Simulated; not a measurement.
# Cs2S6Mo, a composed functional: a self-consistent calculation at fixed positions

Program: an electronic-structure code (development build), plane waves with its own PAW datasets. The cell is a slab in vacuum. It was generated, and needn't be a real material.

## Input

Lengths are in Å, energies in eV and positions fractional. Keys for the starting density, mixing and convergence are left out.

```yaml
crystal:
  lattice:
    - [7.134848, 0.0, 0.0]
    - [3.857151, -6.379863, 0.0]
    - [0.0, 0.0, 15.274328]
  atoms:
    - { symbol: Cs, position: [0.520824, 0.517088, 0.291771] }
    - { symbol: Cs, position: [0.822013, 0.866712, 0.110992] }
    - { symbol: S, position: [0.538495, 0.986598, 0.284719] }
    - { symbol: S, position: [0.997453, 0.503433, 0.295947] }
    - { symbol: S, position: [0.840476, 0.36735, 0.102661] }
    - { symbol: S, position: [0.328212, 0.836087, 0.113053] }
    - { symbol: S, position: [0.297213, 0.349403, 0.092198] }
    - { symbol: S, position: [0.008308, 0.013866, 0.295259] }
    - { symbol: Mo, position: [0.210566, 0.154528, 0.197057] }
kpoints:
  mp_grid: { grid: [3, 3, 1], shift: [0.0, 0.5, 0.0] }
magnetization:
  spin_polarized: false
scf:
  occupations: { method: gaussian, width: 0.2623 }
  lower_state_search: "off"
hamiltonian:
  pseudopotentials: { kind: paw }
  xc: { exchange: { rpbe: 0.17, pbe: 0.83 }, correlation: pbe }
basis:
  ecutwfc: 420
```

## Result

- Free energy: -21718.3588 eV per cell, -2413.1510 eV per atom (its zero depends on the PAW datasets)
- Energy extrapolated to zero smearing: -21718.1346 eV per cell
- Valence electrons: 68
- k-points at the start of the run: 5
- Spin: not polarised

Electrons near each atom are the smooth valence density's integral over a sphere (radii in Å: Cs 1.40, S 1.32, Mo 1.40). The spheres may overlap, only waves up to 11 Å⁻¹ are summed, and the values aren't ionic charges.

| Atom | Electrons |
|---|---|
| Cs 1 | 6.70 |
| Cs 2 | 6.70 |
| S 3 | 5.10 |
| S 4 | 4.97 |
| S 5 | 4.95 |
| S 6 | 5.09 |
| S 7 | 5.05 |
| S 8 | 4.99 |
| Mo 9 | 12.28 |

Long-wave Fourier components of the smooth valence density, as its integral over the cell times exp(-iG·r), in electrons:

| h k l | d, Å | Re | Im |
|---|---|---|---|
| 0 0 1 | 15.274 | 18.2 | -53.9 |
| 0 0 2 | 7.637 | -24.3 | -18.5 |
| 0 1 0 | 6.380 | 5.81 | -7.50 |
| 1 1 0 | 6.346 | -8.03 | -9.36 |
| 1 0 0 | 6.106 | 3.28 | -8.53 |
| 0 1 1 | 5.887 | -3.84 | -8.27 |
| 0 1 -1 | 5.887 | 9.71 | 2.97 |
| 1 1 1 | 5.861 | -13.5 | 5.13 |
| 1 1 -1 | 5.861 | 4.71 | -8.26 |
| 1 0 1 | 5.670 | -5.84 | -5.88 |
| 1 0 -1 | 5.670 | 9.94 | -1.14 |
| 0 0 3 | 5.091 | -3.14 | 1.99 |
| 0 1 2 | 4.896 | -8.91 | -0.31 |
| 0 1 -2 | 4.896 | -0.47 | 10.9 |

This state isn't known to be the ground state.
